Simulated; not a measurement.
# Yb4N6Cu4, PBE: a self-consistent calculation at fixed positions

Program: an electronic-structure code (development build), plane waves with its own PAW datasets. The system is an isolated atom, molecule or cluster in a periodic box.

## Input

Lengths are in Å, energies in eV and positions fractional. Keys for the starting density, mixing and convergence are left out.

```yaml
crystal:
  lattice:
    - [11.661785, 0.0, 0.0]
    - [0.0, 13.139681, 0.0]
    - [0.0, 0.0, 15.449761]
  atoms:
    - { symbol: Yb, position: [0.527236607, 0.614647421, 0.49698765] }
    - { symbol: "N", position: [0.57238089, 0.680899716, 0.603379311] }
    - { symbol: Cu, position: [0.352373281, 0.617045828, 0.427742747] }
    - { symbol: Cu, position: [0.61606229, 0.654102552, 0.361682293] }
    - { symbol: Cu, position: [0.538255802, 0.440250461, 0.451124172] }
    - { symbol: Cu, position: [0.447720421, 0.576299568, 0.633113495] }
    - { symbol: "N", position: [0.665608792, 0.548745312, 0.444922173] }
    - { symbol: "N", position: [0.397272909, 0.512455836, 0.51389546] }
    - { symbol: "N", position: [0.469870705, 0.727574309, 0.416707548] }
    - { symbol: Yb, position: [0.530935919, 0.272425691, 0.420396466] }
    - { symbol: Yb, position: [0.356496921, 0.53044041, 0.768307951] }
    - { symbol: "N", position: [0.306950159, 0.64146577, 0.685833708] }
    - { symbol: "N", position: [0.475619904, 0.372732549, 0.34197731] }
    - { symbol: Yb, position: [0.693049841, 0.699774305, 0.231692049] }
kpoints:
  mp_grid: { grid: [1, 1, 1], shift: [0.0, 0.0, 0.0] }
magnetization:
  spin_polarized: false
scf:
  occupations: { method: fermi_dirac }
  lower_state_search: "off"
hamiltonian:
  pseudopotentials: { kind: paw }
  xc: pbe
basis:
  ecutwfc: 420
```

## Result

- Free energy: -83957.4906 eV per cell, -5996.9636 eV per atom (its zero depends on the PAW datasets)
- Energy extrapolated to zero smearing: -83957.0408 eV per cell
- Valence electrons: 202
- k-points at the start of the run: 1
- Spin: not polarised

Electrons near each atom are the smooth valence density's integral over a sphere (radii in Å: Yb 1.40, N 1.02, Cu 1.40). The spheres may overlap, only waves up to 11 Å⁻¹ are summed, and the values aren't ionic charges.

| Atom | Electrons |
|---|---|
| Yb 1 | 23.54 |
| N 2 | 4.56 |
| Cu 3 | 18.62 |
| Cu 4 | 18.89 |
| Cu 5 | 19.00 |
| Cu 6 | 18.93 |
| N 7 | 4.66 |
| N 8 | 4.70 |
| N 9 | 4.60 |
| Yb 10 | 22.58 |
| Yb 11 | 22.34 |
| N 12 | 4.56 |
| N 13 | 4.68 |
| Yb 14 | 22.09 |

Long-wave Fourier components of the smooth valence density, as its integral over the cell times exp(-iG·r), in electrons:

| h k l | d, Å | Re | Im |
|---|---|---|---|
| 0 0 1 | 15.450 | -121 | -26.3 |
| 0 1 0 | 13.140 | -128 | 60.5 |
| 1 0 0 | 11.662 | -151 | 5.00 |
| 0 1 1 | 10.009 | 86.7 | -27.7 |
| 0 1 -1 | 10.009 | 69.3 | -16.2 |
| 1 0 1 | 9.308 | 157 | 13.7 |
| 1 0 -1 | 9.308 | 51.3 | -17.6 |
| 1 1 0 | 8.722 | 87.1 | -17.1 |
| 1 -1 0 | 8.722 | 107 | 44.6 |
| 0 0 2 | 7.725 | 18.9 | 46.4 |
| 1 1 1 | 7.595 | -101 | 46.9 |
| 1 1 -1 | 7.595 | -46.5 | -18.7 |
| 1 -1 1 | 7.595 | -95.2 | -38.4 |
| 1 -1 -1 | 7.595 | -19.8 | 9.30 |

This state isn't known to be the ground state.
